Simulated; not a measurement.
# Sn, PBE: a self-consistent calculation at fixed positions

Program: an electronic-structure code (development build), plane waves with its own PAW datasets. The system is an isolated atom, molecule or cluster in a periodic box.

## Input

Lengths are in Å, energies in eV and positions fractional. Keys for the starting density, mixing and convergence are left out.

```yaml
crystal:
  lattice:
    - [10.312587, 0.0, 0.0]
    - [0.0, 10.937038, 0.0]
    - [0.0, 0.0, 11.842016]
  atoms:
    - { symbol: Sn, position: [0.993995, 0.273357, 0.241153] }
kpoints:
  mp_grid: { grid: [1, 1, 1], shift: [0.0, 0.0, 0.0] }
magnetization:
  spin_polarized: false
scf:
  occupations: { method: fermi_dirac }
  lower_state_search: "off"
hamiltonian:
  pseudopotentials: { kind: paw }
  xc: pbe
basis:
  ecutwfc: 420
```

## Result

- Free energy: -6020.7662 eV per cell, -6020.7662 eV per atom (its zero depends on the PAW datasets)
- Energy extrapolated to zero smearing: -6020.5753 eV per cell
- Valence electrons: 14
- k-points at the start of the run: 1
- Spin: not polarised

Electrons near each atom are the smooth valence density's integral over a sphere (radii in Å: Sn 1.40). The spheres may overlap, only waves up to 11 Å⁻¹ are summed, and the values aren't ionic charges.

| Atom | Electrons |
|---|---|
| Sn 1 | 11.96 |

Long-wave Fourier components of the smooth valence density, as its integral over the cell times exp(-iG·r), in electrons:

| h k l | d, Å | Re | Im |
|---|---|---|---|
| 0 0 1 | 11.842 | 0.74 | -13.3 |
| 0 1 0 | 10.937 | -1.94 | -13.1 |
| 1 0 0 | 10.313 | 13.1 | 0.50 |
| 0 1 1 | 8.035 | -12.6 | 1.15 |
| 0 1 -1 | 8.035 | 12.4 | -2.55 |
| 1 0 1 | 7.777 | 1.17 | -12.5 |
| 1 0 -1 | 7.777 | 0.23 | 12.6 |
| 1 1 0 | 7.503 | -1.36 | -12.4 |
| 1 -1 0 | 7.503 | -2.29 | 12.3 |
| 1 1 1 | 6.338 | -12.0 | 0.64 |
| 1 1 -1 | 6.338 | 11.8 | -1.96 |
| 1 -1 1 | 6.338 | 11.6 | 2.85 |
| 1 -1 -1 | 6.338 | -11.9 | -1.54 |
| 0 0 2 | 5.921 | -11.7 | -1.30 |

This state isn't known to be the ground state.
